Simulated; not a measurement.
# Co4As4, HSE06: a self-consistent calculation at fixed positions

Program: an electronic-structure code (development build), plane waves with its own PAW datasets. The cell is strained, with displaced atoms. It was generated, and needn't be a real material.

## Input

Lengths are in Å, energies in eV and positions fractional. Keys for the starting density, mixing and convergence are left out.

```yaml
crystal:
  lattice:
    - [5.100856, -0.051579, -0.085263]
    - [-0.057256, 5.653787, -0.122182]
    - [-0.05627, -0.072639, 3.403625]
  atoms:
    - { symbol: Co, position: [0.016171, 0.212737, 0.22669] }
    - { symbol: Co, position: [0.003691, 0.791955, 0.748355] }
    - { symbol: Co, position: [0.498854, 0.712808, 0.806662] }
    - { symbol: Co, position: [0.532418, 0.321588, 0.248923] }
    - { symbol: As, position: [0.174184, 0.597757, 0.274839] }
    - { symbol: As, position: [0.796763, 0.39631, 0.764063] }
    - { symbol: As, position: [0.255769, 0.123281, 0.808455] }
    - { symbol: As, position: [0.721539, 0.904513, 0.185983] }
kpoints:
  mp_grid: { grid: [3, 2, 4], shift: [0, 0, 0] }
magnetization:
  spin_polarized: false
scf:
  occupations: { method: fermi_dirac }
hamiltonian:
  pseudopotentials: { kind: paw }
  xc: hse06
basis:
  ecutwfc: 420
```

## Result

The hybrid ran on the mesh above. Its free energy and density were then corrected to a 4×3×5 mesh, by adding the change that a PBE run showed between the two meshes.

- Free energy: -39922.8982 eV per cell, -4990.3623 eV per atom (its zero depends on the PAW datasets)
- Valence electrons: 128
- k-points at the start of the run: 14
- Spin: not polarised

Electrons near each atom are the smooth valence density's integral over a sphere (radii in Å: Co 1.39, As 1.40). The spheres may overlap, only waves up to 11 Å⁻¹ are summed, and the values aren't ionic charges.

| Atom | Electrons |
|---|---|
| Co 1 | 18.12 |
| Co 2 | 17.81 |
| Co 3 | 17.54 |
| Co 4 | 17.45 |
| As 5 | 14.68 |
| As 6 | 14.78 |
| As 7 | 14.90 |
| As 8 | 14.89 |

Long-wave Fourier components of the smooth valence density, as the integral over the cell of the density times exp(-iG·r), in electrons:

| h k l | d, Å | Re | Im |
|---|---|---|---|
| 0 1 0 | 5.649 | -3.64 | -1.15 |
| 1 0 0 | 5.098 | 7.01 | 1.76 |
| 1 -1 0 | 3.825 | 7.50 | 0.24 |
| 1 1 0 | 3.745 | 6.94 | -2.11 |
| 0 0 1 | 3.400 | 14.1 | -0.49 |
| 0 1 -1 | 2.970 | 29.6 | -1.84 |
| 1 0 -1 | 2.874 | -5.69 | 1.85 |
| 0 1 1 | 2.859 | -18.0 | 2.91 |
| 0 2 0 | 2.825 | -30.8 | 4.31 |
| 1 0 1 | 2.785 | -2.29 | 2.56 |
| 1 1 -1 | 2.587 | -29.6 | -6.55 |
| 2 0 0 | 2.549 | 15.3 | -12.3 |
| 1 -1 1 | 2.546 | 28.9 | 6.82 |
| 1 -1 -1 | 2.536 | -17.4 | 3.90 |

This state isn't known to be the ground state. Spin polarisation was switched off, and a magnetic state may lie much lower.
